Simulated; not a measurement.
# ScN, PBE: a self-consistent calculation at fixed positions

Program: an electronic-structure code (development build), plane waves with its own PAW datasets. The cell is strained, with displaced atoms. It was generated, and needn't be a real material.

## Input

Lengths are in Å, energies in eV and positions fractional. Keys for the starting density, mixing and convergence are left out.

```yaml
crystal:
  lattice:
    - [0.013228, 2.319681, 2.280789]
    - [2.266582, 0.045409, 2.248608]
    - [2.309964, 2.330883, 0.002026]
  atoms:
    - { symbol: Sc, position: [0.915128, 0.049219, 0.992581] }
    - { symbol: "N", position: [0.579855, 0.434376, 0.50306] }
kpoints:
  mp_grid: { grid: [7, 7, 7], shift: [0.0, 0.5, 0.5] }
magnetization:
  spin_polarized: false
scf:
  occupations: { method: gaussian, width: 0.0152 }
  lower_state_search: "off"
hamiltonian:
  pseudopotentials: { kind: paw }
  xc: pbe
basis:
  ecutwfc: 420
```

## Result

- Free energy: -2523.1184 eV per cell, -1261.5592 eV per atom (its zero depends on the PAW datasets)
- Energy extrapolated to zero smearing: -2523.1184 eV per cell
- Valence electrons: 16
- k-points at the start of the run: 172
- Spin: not polarised

Electrons near each atom are the smooth valence density's integral over a sphere (radii in Å: Sc 1.40, N 1.02). The spheres may overlap, only waves up to 11 Å⁻¹ are summed, and the values aren't ionic charges.

| Atom | Electrons |
|---|---|
| Sc 1 | 10.17 |
| N 2 | 4.96 |

Long-wave Fourier components of the smooth valence density, as the integral over the cell of the density times exp(-iG·r), in electrons:

| h k l | d, Å | Re | Im |
|---|---|---|---|
| 1 1 1 | 2.658 | 2.36 | 1.88 |
| 0 0 1 | 2.655 | 2.54 | 0.33 |
| 1 0 0 | 2.639 | 2.15 | 4.43 |
| 0 1 0 | 2.589 | 2.51 | -2.94 |
| 1 0 1 | 2.302 | 6.36 | 1.30 |
| 0 1 1 | 2.281 | 7.10 | -0.23 |
| 1 1 0 | 2.263 | 7.29 | 0.82 |
| 1 1 2 | 1.641 | 4.01 | 0.71 |
| 2 1 1 | 1.626 | 3.03 | 1.29 |
| 1 0 -1 | 1.618 | 3.63 | 0.72 |
| 0 1 -1 | 1.602 | 3.68 | -0.43 |
| 1 -1 0 | 1.601 | 2.58 | 1.06 |
| 1 2 1 | 1.596 | 3.91 | 0.26 |
| 2 1 2 | 1.399 | 0.75 | 1.96 |

This state isn't known to be the ground state.
